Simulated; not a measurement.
# Pt3BEu, PBEsol with spin-orbit coupling: a self-consistent calculation at fixed positions

Program: an electronic-structure code (development build), plane waves with its own PAW datasets. The cell is a known structure type with other elements put in, at an estimated volume. It was generated, and needn't be a real material.

## Input

Lengths are in Å, energies in eV and positions fractional. Keys for the starting density, mixing and convergence are left out.

```yaml
crystal:
  lattice:
    - [3.98390822, 0.0, 0.0]
    - [0.0, 3.98390822, 0.0]
    - [0.0, 0.0, 5.04958606]
  atoms:
    - { symbol: Pt, position: [0.5, 0.5, 0.1201] }
    - { symbol: B, position: [0.5, 0.5, 0.68] }
    - { symbol: Pt, position: [0.0, 0.5, 0.5209] }
    - { symbol: Pt, position: [0.5, 0.0, 0.5209] }
    - { symbol: Eu, position: [0.0, 0.0, 0.0], spin: 7, spin_axis: [0.0, 0.0, 1.0] }
kpoints:
  mp_grid: { grid: [5, 5, 4], shift: [0.5, 0.5, 0.0] }
magnetization:
  noncollinear: true
  spin_orbit: true
scf:
  occupations: { method: fermi_dirac }
hamiltonian:
  pseudopotentials: { kind: paw_fr }
  xc: pbesol
basis:
  ecutwfc: 420
```

## Result

- Free energy: -46083.2081 eV per cell, -9216.6416 eV per atom (its zero depends on the PAW datasets)
- Energy extrapolated to zero smearing: -46083.1296 eV per cell
- Valence electrons: 74
- k-points at the start of the run: 19
- Spin: spinor wavefunctions
- Total spin moment of the cell: about (0.0, 0.0, 6.4) μB

Electrons near each atom are the smooth valence density's integral over a sphere (radii in Å: Pt 1.40, B 1.15, Eu 1.40). The spheres may overlap, only waves up to 11 Å⁻¹ are summed, and the values aren't ionic charges. The spin moments are the program's own, under a smooth weight round each atom that overlaps its neighbours', so an atom can show some of a neighbour's spin and they needn't add up to the total.

| Atom | Electrons | Spin moment (x, y, z), μB |
|---|---|---|
| Pt 1 | 17.14 | 0.00, 0.00, -0.03 |
| B 2 | 3.15 | 0.00, 0.00, -0.01 |
| Pt 3 | 17.17 | 0.00, 0.00, -0.01 |
| Pt 4 | 17.17 | 0.00, 0.00, -0.01 |
| Eu 5 | 14.87 | 0.00, 0.00, 6.08 |

Long-wave Fourier components of the smooth valence density, as its integral over the cell times exp(-iG·r), in electrons:

| h k l | d, Å | Re | Im |
|---|---|---|---|
| 0 0 1 | 5.050 | -6.09 | -4.24 |
| 0 1 0 | 3.984 | -3.30 | 0.00 |
| 1 0 0 | 3.984 | -3.30 | 0.00 |
| 0 1 1 | 3.128 | 2.31 | 6.39 |
| 0 1 -1 | 3.128 | 2.31 | -6.39 |
| 1 0 1 | 3.128 | 2.31 | 6.39 |
| 1 0 -1 | 3.128 | 2.31 | -6.39 |
| 1 1 0 | 2.817 | 0.12 | 0.00 |
| 1 -1 0 | 2.817 | 0.12 | 0.00 |
| 0 0 2 | 2.525 | 25.4 | -14.5 |
| 1 1 1 | 2.460 | 31.0 | -7.41 |
| 1 1 -1 | 2.460 | 31.0 | 7.41 |
| 1 -1 1 | 2.460 | 31.0 | -7.41 |
| 1 -1 -1 | 2.460 | 31.0 | 7.41 |

This state isn't known to be the ground state.
